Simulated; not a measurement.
# Be8Co8, PBE: a self-consistent calculation at fixed positions

Program: an electronic-structure code (development build), plane waves with its own PAW datasets. The cell is disordered. It was generated, and needn't be a real material.

## Input

Lengths are in Å, energies in eV and positions fractional. Keys for the starting density, mixing and convergence are left out.

```yaml
crystal:
  lattice:
    - [5.199197, -0.613411, 0.161938]
    - [2.075318, 5.632849, -0.62082]
    - [0.100117, 0.001634, 5.090524]
  atoms:
    - { symbol: Be, position: [0.642784, 0.988049, 0.358653] }
    - { symbol: Be, position: [0.910165, 0.183627, 0.552557] }
    - { symbol: Be, position: [0.795319, 0.803985, 0.620939] }
    - { symbol: Be, position: [0.754861, 0.180948, 0.911776] }
    - { symbol: Be, position: [0.381457, 0.098123, 0.116394] }
    - { symbol: Be, position: [0.128717, 0.175593, 0.854581] }
    - { symbol: Be, position: [0.617289, 0.296728, 0.281834] }
    - { symbol: Be, position: [0.127093, 0.414932, 0.626295] }
    - { symbol: Co, position: [0.357606, 0.440256, 0.000842] }
    - { symbol: Co, position: [0.284386, 0.812276, 0.797773] }
    - { symbol: Co, position: [0.94012, 0.660225, 0.958793] }
    - { symbol: Co, position: [0.162689, 0.680506, 0.390788] }
    - { symbol: Co, position: [0.645281, 0.508268, 0.67208] }
    - { symbol: Co, position: [0.598042, 0.650111, 0.261027] }
    - { symbol: Co, position: [0.015722, 0.993695, 0.16878] }
    - { symbol: Co, position: [0.9935, 0.37621, 0.23776] }
kpoints:
  mp_grid: { grid: [4, 3, 4], shift: [0.5, 0.5, 0.0] }
magnetization:
  spin_polarized: false
scf:
  occupations: { method: fermi_dirac }
  lower_state_search: "off"
hamiltonian:
  pseudopotentials: { kind: paw }
  xc: pbe
basis:
  ecutwfc: 420
```

## Result

- Free energy: -41744.5243 eV per cell, -2609.0328 eV per atom (its zero depends on the PAW datasets)
- Energy extrapolated to zero smearing: -41744.1958 eV per cell
- Valence electrons: 152
- k-points at the start of the run: 24
- Spin: not polarised

Electrons near each atom are the smooth valence density's integral over a sphere (radii in Å: Be 1.31, Co 1.39). The spheres may overlap, only waves up to 11 Å⁻¹ are summed, and the values aren't ionic charges.

| Atom | Electrons |
|---|---|
| Be 1 | 2.50 |
| Be 2 | 2.77 |
| Be 3 | 2.43 |
| Be 4 | 2.44 |
| Be 5 | 2.51 |
| Be 6 | 2.86 |
| Be 7 | 2.88 |
| Be 8 | 2.54 |
| Co 9 | 17.34 |
| Co 10 | 16.89 |
| Co 11 | 17.23 |
| Co 12 | 17.14 |
| Co 13 | 17.09 |
| Co 14 | 17.13 |
| Co 15 | 17.41 |
| Co 16 | 17.50 |

Long-wave Fourier components of the smooth valence density, as its integral over the cell times exp(-iG·r), in electrons:

| h k l | d, Å | Re | Im |
|---|---|---|---|
| 0 1 0 | 5.839 | -40.3 | 33.4 |
| 1 0 0 | 5.085 | 18.5 | -11.7 |
| 0 0 1 | 5.054 | 21.6 | -20.6 |
| 1 1 0 | 4.378 | 24.3 | -10.8 |
| 0 1 -1 | 4.049 | 6.07 | -2.31 |
| 1 0 1 | 3.726 | 11.2 | -31.5 |
| 0 1 1 | 3.628 | -6.24 | -2.39 |
| 1 0 -1 | 3.458 | 6.47 | 14.4 |
| 1 -1 0 | 3.454 | 7.03 | -7.70 |
| 1 1 -1 | 3.340 | -5.50 | 6.99 |
| 1 1 1 | 3.279 | -6.89 | 20.1 |
| 1 -1 1 | 3.019 | 37.8 | -12.4 |
| 0 2 0 | 2.920 | 6.86 | -3.91 |
| 1 2 0 | 2.836 | 12.7 | 12.5 |

This state isn't known to be the ground state.
